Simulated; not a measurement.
# AuGa2, r2SCANh: a self-consistent calculation at fixed positions

Program: an electronic-structure code (development build), plane waves with its own PAW datasets. The cell matches entry 9009000 of the Crystallography Open Database, at 1.035 times its volume per atom.

## Input

Lengths are in Å, energies in eV and positions fractional. Keys for the starting density, mixing and convergence are left out.

```yaml
crystal:
  lattice:
    - [0.0, 3.066462, 3.066462]
    - [3.066462, 0.0, 3.066462]
    - [3.066462, 3.066462, 0.0]
  atoms:
    - { symbol: Au, position: [0.0, 0.0, 0.0] }
    - { symbol: Ga, position: [0.25, 0.25, 0.25] }
    - { symbol: Ga, position: [0.75, 0.75, 0.75] }
kpoints:
  mp_grid: { grid: [3, 3, 3], shift: [0, 0, 0] }
magnetization:
  spin_polarized: false
scf:
  occupations: { method: fermi_dirac, width: 0.1312 }
hamiltonian:
  pseudopotentials: { kind: paw }
  xc: r2scanh
basis:
  ecutwfc: 500
```

## Result

The hybrid ran on the mesh above. Its free energy and density were then corrected to a 5×5×5 mesh, by adding the change that an r2SCAN run showed between the two meshes.

- Free energy: -20742.5853 eV per cell, -6914.1951 eV per atom (its zero depends on the PAW datasets)
- Valence electrons: 45
- k-points at the start of the run: 4
- Spin: not polarised

Electrons near each atom are the smooth valence density's integral over a sphere (radii in Å: Au 1.40, Ga 1.40). The spheres may overlap, only waves up to 11 Å⁻¹ are summed, and the values aren't ionic charges.

| Atom | Electrons |
|---|---|
| Au 1 | 18.16 |
| Ga 2 | 11.91 |
| Ga 3 | 11.91 |

Long-wave Fourier components of the smooth valence density, as its integral over the cell times exp(-iG·r), in electrons:

| h k l | d, Å | Re | Im |
|---|---|---|---|
| 0 0 1 | 3.541 | 13.3 | 0.00 |
| 0 1 0 | 3.541 | 13.3 | 0.00 |
| 1 0 0 | 3.541 | 13.3 | 0.00 |
| 1 1 1 | 3.541 | 13.3 | 0.00 |
| 0 1 1 | 3.067 | -6.40 | 0.00 |
| 1 0 1 | 3.067 | -6.40 | 0.00 |
| 1 1 0 | 3.067 | -6.40 | 0.00 |
| 1 2 1 | 2.168 | 22.7 | 0.00 |
| 2 1 1 | 2.168 | 22.7 | 0.00 |
| 0 1 -1 | 2.168 | 22.7 | 0.00 |
| 1 0 -1 | 2.168 | 22.7 | 0.00 |
| 1 1 2 | 2.168 | 22.7 | 0.00 |
| 1 -1 0 | 2.168 | 22.7 | 0.00 |
| 0 1 2 | 1.849 | 6.01 | 0.00 |

This state isn't known to be the ground state.
